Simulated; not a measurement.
# Mo2InO8Rb, a composed functional: a self-consistent calculation at fixed positions

Program: an electronic-structure code (development build), plane waves with its own PAW datasets. The cell is strained, with displaced atoms. It was generated, and needn't be a real material.

## Input

Lengths are in Å, energies in eV and positions fractional. Keys for the starting density, mixing and convergence are left out.

```yaml
crystal:
  lattice:
    - [5.842815, -0.02441, 0.068806]
    - [-2.942547, 5.038838, -0.078698]
    - [0.090168, -0.067028, 7.747121]
  atoms:
    - { symbol: Mo, position: [0.343986, 0.698328, 0.240792] }
    - { symbol: Mo, position: [0.646643, 0.315042, 0.767951] }
    - { symbol: In, position: [0.03736, 0.986589, 0.952025] }
    - { symbol: O, position: [0.362641, 0.67287, 0.4989] }
    - { symbol: O, position: [0.642233, 0.317329, 0.532892] }
    - { symbol: Rb, position: [0.975759, 0.985074, 0.506315] }
    - { symbol: O, position: [0.223805, 0.285522, 0.172505] }
    - { symbol: O, position: [0.685864, 0.824243, 0.181633] }
    - { symbol: O, position: [0.165248, 0.889527, 0.182225] }
    - { symbol: O, position: [0.32168, 0.154272, 0.855152] }
    - { symbol: O, position: [0.862804, 0.653766, 0.808818] }
    - { symbol: O, position: [0.861203, 0.151583, 0.842093] }
kpoints:
  mp_grid: { grid: [4, 4, 3], shift: [0.5, 0.0, 0.0] }
magnetization:
  spin_polarized: false
scf:
  occupations: { method: fermi_dirac, width: 0.0609 }
  lower_state_search: "off"
hamiltonian:
  pseudopotentials: { kind: paw }
  xc: { exchange: { pbe: 0.24, slater: 0.76 }, correlation: pbe }
basis:
  ecutwfc: 420
```

## Result

- Free energy: -22689.6706 eV per cell, -1890.8059 eV per atom (its zero depends on the PAW datasets)
- Energy extrapolated to zero smearing: -22689.6706 eV per cell
- Valence electrons: 98
- k-points at the start of the run: 24
- Spin: not polarised

Electrons near each atom are the smooth valence density's integral over a sphere (radii in Å: Mo 1.40, In 1.40, O 0.95, Rb 1.40). The spheres may overlap, only waves up to 11 Å⁻¹ are summed, and the values aren't ionic charges.

| Atom | Electrons |
|---|---|
| Mo 1 | 12.93 |
| Mo 2 | 13.87 |
| In 3 | 12.94 |
| O 4 | 5.40 |
| O 5 | 5.51 |
| Rb 6 | 7.45 |
| O 7 | 5.42 |
| O 8 | 5.59 |
| O 9 | 5.57 |
| O 10 | 6.08 |
| O 11 | 5.78 |
| O 12 | 5.61 |

Long-wave Fourier components of the smooth valence density, as its integral over the cell times exp(-iG·r), in electrons:

| h k l | d, Å | Re | Im |
|---|---|---|---|
| 0 0 1 | 7.745 | 10.2 | 3.83 |
| 1 -1 0 | 5.068 | 10.4 | -7.14 |
| 1 0 0 | 5.033 | 3.17 | -3.37 |
| 0 1 0 | 5.026 | 12.8 | 0.15 |
| 1 -1 1 | 4.298 | 33.6 | -6.23 |
| 0 1 -1 | 4.250 | -13.1 | -2.09 |
| 1 0 1 | 4.242 | -12.8 | 0.76 |
| 1 0 -1 | 4.198 | 34.5 | -8.88 |
| 1 -1 -1 | 4.186 | -11.9 | -4.41 |
| 0 1 1 | 4.183 | 35.9 | -3.61 |
| 0 0 2 | 3.872 | -12.2 | 4.71 |
| 1 -1 2 | 3.121 | 15.8 | 2.61 |
| 0 1 -2 | 3.094 | 2.94 | -5.75 |
| 1 0 2 | 3.086 | 5.47 | 4.86 |

This state isn't known to be the ground state.
